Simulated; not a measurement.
# Si2N3Ce3Ni2, a composed functional: a self-consistent calculation at fixed positions

Program: an electronic-structure code (development build), plane waves with its own PAW datasets. The cell is a known structure type with other elements put in, then strained and with its atoms displaced. It was generated, and needn't be a real material.

## Input

Lengths are in Å, energies in eV and positions fractional. Keys for the starting density, mixing and convergence are left out.

```yaml
crystal:
  lattice:
    - [0.057643, 3.675235, 0.009448]
    - [3.705251, 0.057643, 0.009497]
    - [1.854558, 1.839687, -10.616335]
  atoms:
    - { symbol: Si, position: [0.224255, 0.183416, 0.604008] }
    - { symbol: Si, position: [0.803387, 0.801907, 0.401281] }
    - { symbol: "N", position: [0.118849, 0.091121, 0.782692] }
    - { symbol: "N", position: [0.888132, 0.896188, 0.229934] }
    - { symbol: Ce, position: [0.360452, 0.363285, 0.248664] }
    - { symbol: Ce, position: [0.631575, 0.613346, 0.747762] }
    - { symbol: "N", position: [0.524009, 0.516837, 0.99084] }
    - { symbol: Ce, position: [0.005219, 0.973631, 0.998601] }
    - { symbol: Ni, position: [0.258924, 0.739692, 0.505657] }
    - { symbol: Ni, position: [0.749025, 0.267433, 0.497042] }
kpoints:
  mp_grid: { grid: [5, 5, 2], shift: [0.5, 0.5, 0.0] }
magnetization:
  spin_polarized: false
scf:
  occupations: { method: fermi_dirac }
  lower_state_search: "off"
hamiltonian:
  pseudopotentials: { kind: paw }
  xc: { exchange: slater, correlation: lda }
basis:
  ecutwfc: 420
```

## Result

- Free energy: -33090.3585 eV per cell, -3309.0359 eV per atom (its zero depends on the PAW datasets)
- Energy extrapolated to zero smearing: -33090.1471 eV per cell
- Valence electrons: 95
- k-points at the start of the run: 26
- Spin: not polarised

Electrons near each atom are the smooth valence density's integral over a sphere (radii in Å: Si 1.40, N 1.02, Ce 1.40, Ni 1.38). The spheres may overlap, only waves up to 11 Å⁻¹ are summed, and the values aren't ionic charges.

| Atom | Electrons |
|---|---|
| Si 1 | 4.65 |
| Si 2 | 4.83 |
| N 3 | 4.87 |
| N 4 | 4.89 |
| Ce 5 | 9.39 |
| Ce 6 | 9.42 |
| N 7 | 4.67 |
| Ce 8 | 9.42 |
| Ni 9 | 18.66 |
| Ni 10 | 18.66 |

Long-wave Fourier components of the smooth valence density, as its integral over the cell times exp(-iG·r), in electrons:

| h k l | d, Å | Re | Im |
|---|---|---|---|
| 0 0 1 | 10.626 | -23.6 | 0.71 |
| 0 0 2 | 5.313 | 21.8 | 0.36 |
| 0 1 0 | 3.652 | -1.47 | 1.19 |
| 0 1 1 | 3.646 | 1.65 | 0.50 |
| 1 0 0 | 3.623 | -0.08 | 0.03 |
| 1 0 1 | 3.617 | 2.11 | -0.68 |
| 0 0 3 | 3.542 | -21.9 | 1.99 |
| 0 1 -1 | 3.289 | 6.92 | 1.48 |
| 0 1 2 | 3.276 | 1.62 | 1.82 |
| 1 0 -1 | 3.268 | 3.75 | 0.76 |
| 1 0 2 | 3.255 | 0.22 | 1.13 |
| 0 1 -2 | 2.799 | -1.73 | 1.02 |
| 1 0 -2 | 2.786 | 2.41 | 0.20 |
| 0 1 3 | 2.785 | 2.31 | 1.61 |

This state isn't known to be the ground state.
